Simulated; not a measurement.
# Pr2Hg4, PBE: a self-consistent calculation at fixed positions

Program: an electronic-structure code (development build), plane waves with its own PAW datasets. The cell is a known structure type with other elements put in, at an estimated volume. It was generated, and needn't be a real material.

## Input

Lengths are in Å, energies in eV and positions fractional. Keys for the starting density, mixing and convergence are left out.

```yaml
crystal:
  lattice:
    - [0.0, 8.52874391, 0.0]
    - [-2.46203875, 4.26437196, 3.61509558]
    - [2.46203875, 4.26437196, 3.61509558]
  atoms:
    - { symbol: Pr, position: [0.0, 0.0, 0.0], spin: 2.0 }
    - { symbol: Pr, position: [0.5, 0.5, 0.5], spin: 2.0 }
    - { symbol: Hg, position: [0.08335, 0.25005, 0.24995], spin: 0.0 }
    - { symbol: Hg, position: [0.58335, 0.75005, 0.74995], spin: 0.0 }
    - { symbol: Hg, position: [0.41665, 0.25005, 0.24995], spin: 0.0 }
    - { symbol: Hg, position: [0.91665, 0.75005, 0.74995], spin: 0.0 }
kpoints:
  mp_grid: { grid: [3, 5, 5], shift: [0.5, 0.5, 0.5] }
magnetization:
  spin_polarized: true
scf:
  occupations: { method: fermi_dirac }
hamiltonian:
  pseudopotentials: { kind: paw }
  xc: pbe
basis:
  ecutwfc: 420
```

## Result

- Free energy: -69125.6880 eV per cell, -11520.9480 eV per atom (its zero depends on the PAW datasets)
- Energy extrapolated to zero smearing: -69125.4837 eV per cell
- Valence electrons: 106
- k-points at the start of the run: 24
- Spin: collinear
- Total spin moment of the cell: about 5.0 μB

Electrons near each atom are the smooth valence density's integral over a sphere (radii in Å: Pr 1.40, Hg 1.40). The spheres may overlap, only waves up to 11 Å⁻¹ are summed, and the values aren't ionic charges. The spin moments are the program's own, from other spheres that don't overlap.

| Atom | Electrons | Spin moment, μB |
|---|---|---|
| Pr 1 | 10.42 | 2.33 |
| Pr 2 | 10.42 | 2.33 |
| Hg 3 | 18.69 | 0.00 |
| Hg 4 | 18.69 | 0.00 |
| Hg 5 | 18.69 | 0.00 |
| Hg 6 | 18.69 | 0.00 |

Long-wave Fourier components of the smooth valence density, as its integral over the cell times exp(-iG·r), in electrons:

| h k l | d, Å | Re | Im |
|---|---|---|---|
| 1 0 1 | 4.264 | -14.8 | -0.01 |
| 1 1 0 | 4.264 | -14.8 | 0.01 |
| 2 1 1 | 4.264 | -14.8 | 0.00 |
| 0 1 1 | 3.615 | -43.2 | 0.00 |
| 1 2 1 | 2.758 | 33.0 | -0.01 |
| 1 -1 0 | 2.758 | 33.0 | 0.01 |
| 1 0 -1 | 2.758 | 33.0 | -0.01 |
| 1 1 2 | 2.758 | 33.0 | 0.01 |
| 2 0 0 | 2.758 | 33.0 | 0.00 |
| 2 2 2 | 2.758 | 33.0 | 0.00 |
| 0 1 -1 | 2.462 | 49.1 | -0.03 |
| 3 1 2 | 2.462 | 49.1 | 0.01 |
| 3 2 1 | 2.462 | 49.1 | -0.01 |
| 2 0 2 | 2.132 | -11.0 | -0.01 |

This state isn't known to be the ground state. An open f shell has many self-consistent states, and a run often ends in a higher one.
